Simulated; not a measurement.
# N2CSe2, revPBE: a self-consistent calculation at fixed positions

Program: an electronic-structure code (development build), plane waves with its own PAW datasets. The cell is a known structure type with other elements put in, at an estimated volume. It was generated, and needn't be a real material.

## Input

Lengths are in Å, energies in eV and positions fractional. Keys for the starting density, mixing and convergence are left out.

```yaml
crystal:
  lattice:
    - [0.0, 4.324498, 0.0]
    - [4.324498, 0.0, 0.0]
    - [2.162249, 2.162249, -5.083366]
  atoms:
    - { symbol: "N", position: [0.1419, 0.1419, 0.7162] }
    - { symbol: "N", position: [0.8581, 0.8581, 0.2838] }
    - { symbol: C, position: [0.0, 0.0, 0.0] }
    - { symbol: Se, position: [0.75, 0.25, 0.5] }
    - { symbol: Se, position: [0.25, 0.75, 0.5] }
kpoints:
  mp_grid: { grid: [5, 5, 4], shift: [0.0, 0.0, 0.0] }
magnetization:
  spin_polarized: false
scf:
  occupations: { method: fermi_dirac }
  lower_state_search: "off"
hamiltonian:
  pseudopotentials: { kind: paw }
  xc: revpbe
basis:
  ecutwfc: 420
```

## Result

- Free energy: -11960.4786 eV per cell, -2392.0957 eV per atom (its zero depends on the PAW datasets)
- Energy extrapolated to zero smearing: -11960.4243 eV per cell
- Valence electrons: 46
- k-points at the start of the run: 33
- Spin: not polarised

Electrons near each atom are the smooth valence density's integral over a sphere (radii in Å: N 1.02, C 1.06, Se 1.40). The spheres may overlap, only waves up to 11 Å⁻¹ are summed, and the values aren't ionic charges.

| Atom | Electrons |
|---|---|
| N 1 | 4.75 |
| N 2 | 4.75 |
| C 3 | 4.07 |
| Se 4 | 14.66 |
| Se 5 | 14.66 |

Long-wave Fourier components of the smooth valence density, as its integral over the cell times exp(-iG·r), in electrons:

| h k l | d, Å | Re | Im |
|---|---|---|---|
| 0 0 1 | 5.083 | -25.9 | 0.00 |
| 0 1 0 | 3.979 | 7.69 | 0.00 |
| 0 1 1 | 3.979 | 7.69 | 0.00 |
| 1 0 0 | 3.979 | 7.69 | 0.00 |
| 1 0 1 | 3.979 | 7.69 | 0.00 |
| 1 1 1 | 3.058 | -13.0 | 0.00 |
| 1 -1 0 | 3.058 | -13.0 | 0.00 |
| 0 1 2 | 2.667 | -3.39 | 0.00 |
| 0 1 -1 | 2.667 | -3.39 | 0.00 |
| 1 0 2 | 2.667 | -3.39 | 0.00 |
| 1 0 -1 | 2.667 | -3.39 | 0.00 |
| 1 1 0 | 2.620 | 20.2 | 0.00 |
| 1 1 2 | 2.620 | 20.2 | 0.00 |
| 1 -1 1 | 2.620 | 20.2 | 0.00 |

This state isn't known to be the ground state.
